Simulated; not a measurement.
# Fe4Lu4Al2, PBE: a self-consistent calculation at fixed positions

Program: an electronic-structure code (development build), plane waves with its own PAW datasets. The cell is a known structure type with other elements put in, then strained and with its atoms displaced. It was generated, and needn't be a real material.

## Input

Lengths are in Å, energies in eV and positions fractional. Keys for the starting density, mixing and convergence are left out.

```yaml
crystal:
  lattice:
    - [7.219318, 0.012811, -0.01216]
    - [0.012811, 7.218247, -0.027937]
    - [-0.005627, -0.012928, 3.344804]
  atoms:
    - { symbol: Fe, position: [0.336772, 0.892534, 0.990203] }
    - { symbol: Fe, position: [0.136082, 0.363243, 0.969367] }
    - { symbol: Fe, position: [0.615218, 0.16001, 0.000598] }
    - { symbol: Fe, position: [0.881745, 0.619849, 0.009769] }
    - { symbol: Lu, position: [0.140576, 0.663692, 0.534318] }
    - { symbol: Lu, position: [0.312018, 0.159179, 0.460864] }
    - { symbol: Lu, position: [0.8416, 0.312263, 0.596524] }
    - { symbol: Lu, position: [0.672889, 0.844552, 0.554045] }
    - { symbol: Al, position: [0.990011, 0.958946, 0.962846] }
    - { symbol: Al, position: [0.479483, 0.477825, 0.981848] }
kpoints:
  mp_grid: { grid: [3, 3, 5], shift: [0.0, 0.0, 0.0] }
magnetization:
  spin_polarized: false
scf:
  occupations: { method: fermi_dirac }
  lower_state_search: "off"
hamiltonian:
  pseudopotentials: { kind: paw }
  xc: pbe
basis:
  ecutwfc: 420
```

## Result

- Free energy: -77924.6543 eV per cell, -7792.4654 eV per atom (its zero depends on the PAW datasets)
- Energy extrapolated to zero smearing: -77924.3973 eV per cell
- Valence electrons: 170
- k-points at the start of the run: 23
- Spin: not polarised

Electrons near each atom are the smooth valence density's integral over a sphere (radii in Å: Fe 1.40, Lu 1.40, Al 1.40). The spheres may overlap, only waves up to 11 Å⁻¹ are summed, and the values aren't ionic charges.

| Atom | Electrons |
|---|---|
| Fe 1 | 15.81 |
| Fe 2 | 15.97 |
| Fe 3 | 15.87 |
| Fe 4 | 15.94 |
| Lu 5 | 23.30 |
| Lu 6 | 23.32 |
| Lu 7 | 23.26 |
| Lu 8 | 23.03 |
| Al 9 | 2.23 |
| Al 10 | 2.02 |

Long-wave Fourier components of the smooth valence density, as its integral over the cell times exp(-iG·r), in electrons:

| h k l | d, Å | Re | Im |
|---|---|---|---|
| 1 0 0 | 7.219 | 9.64 | -3.65 |
| 0 1 0 | 7.218 | 3.65 | -6.02 |
| 1 1 0 | 5.113 | -44.1 | 2.17 |
| 1 -1 0 | 5.095 | -42.5 | -7.18 |
| 2 0 0 | 3.610 | -38.8 | -4.49 |
| 0 2 0 | 3.609 | -39.3 | -1.50 |
| 0 0 1 | 3.345 | -17.8 | 18.6 |
| 2 1 0 | 3.233 | 8.05 | 5.74 |
| 1 2 0 | 3.233 | -23.0 | -10.6 |
| 2 -1 0 | 3.224 | -30.4 | -1.18 |
| 1 -2 0 | 3.224 | 14.0 | -3.52 |
| 0 1 -1 | 3.044 | -3.97 | 1.19 |
| 1 0 -1 | 3.039 | 8.48 | -8.10 |
| 1 0 1 | 3.031 | -14.8 | 6.60 |

This state isn't known to be the ground state.
